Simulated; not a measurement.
# O3GdCr, PBE: a self-consistent calculation at fixed positions

Program: an electronic-structure code (development build), plane waves with its own PAW datasets. The cell is a known structure type with other elements put in, at an estimated volume. It was generated, and needn't be a real material.

## Input

Lengths are in Å, energies in eV and positions fractional. Keys for the starting density, mixing and convergence are left out.

```yaml
crystal:
  lattice:
    - [3.929471, 0.0, 0.0]
    - [0.0, 3.929471, 0.0]
    - [0.0, 0.0, 3.929471]
  atoms:
    - { symbol: O, position: [0.5, 0.5, 0.0] }
    - { symbol: O, position: [0.0, 0.5, 0.5] }
    - { symbol: O, position: [0.5, 0.0, 0.5] }
    - { symbol: Gd, position: [0.0, 0.0, 0.0], spin: -3.0, spin_axis: [0.44721, 0.0, 0.89443] }
    - { symbol: Cr, position: [0.5, 0.5, 0.5], spin: 1.55, spin_axis: [0.44721, 0.0, -0.89443] }
kpoints:
  mp_grid: { grid: [5, 5, 5], shift: [0.5, 0.5, 0.5] }
magnetization:
  noncollinear: true
  spin_orbit: false
scf:
  occupations: { method: methfessel_paxton, width: 0.0529 }
hamiltonian:
  pseudopotentials: { kind: paw }
  xc: pbe
basis:
  ecutwfc: 420
```

## Result

- Free energy: -14417.4859 eV per cell, -2883.4972 eV per atom (its zero depends on the PAW datasets)
- Valence electrons: 50
- Spin: spinor wavefunctions
- Total spin moment of the cell: about (-0.4, 0.0, -4.0) μB

Electrons near each atom are the smooth valence density's integral over a sphere (radii in Å: O 0.95, Gd 1.40, Cr 1.40). The spheres may overlap, only waves up to 11 Å⁻¹ are summed, and the values aren't ionic charges. The spin moments are the program's own, under a smooth weight round each atom that overlaps its neighbours', so an atom can show some of a neighbour's spin and they needn't add up to the total.

| Atom | Electrons | Spin moment (x, y, z), μB |
|---|---|---|
| O 1 | 5.69 | 0.03, 0.00, 0.26 |
| O 2 | 5.69 | 0.03, 0.00, 0.26 |
| O 3 | 5.69 | 0.03, 0.00, 0.26 |
| Gd 4 | 15.47 | -0.67, 0.00, -6.49 |
| Cr 5 | 14.28 | 0.25, 0.00, 2.37 |

Long-wave Fourier components of the smooth valence density, as the integral over the cell of the density times exp(-iG·r), in electrons:

| h k l | d, Å | Re | Im |
|---|---|---|---|
| 0 0 1 | 3.929 | -3.33 | 0.00 |
| 0 1 0 | 3.929 | -3.33 | 0.00 |
| 1 0 0 | 3.929 | -3.33 | 0.00 |
| 0 1 1 | 2.779 | 14.2 | 0.00 |
| 0 1 -1 | 2.779 | 14.2 | 0.00 |
| 1 0 1 | 2.779 | 14.2 | 0.00 |
| 1 0 -1 | 2.779 | 14.2 | 0.00 |
| 1 1 0 | 2.779 | 14.2 | 0.00 |
| 1 -1 0 | 2.779 | 14.2 | 0.00 |
| 1 1 1 | 2.269 | 10.9 | 0.00 |
| 1 1 -1 | 2.269 | 10.9 | 0.00 |
| 1 -1 1 | 2.269 | 10.9 | 0.00 |
| 1 -1 -1 | 2.269 | 10.9 | 0.00 |
| 0 0 2 | 1.965 | 21.6 | 0.00 |

This state isn't known to be the ground state.
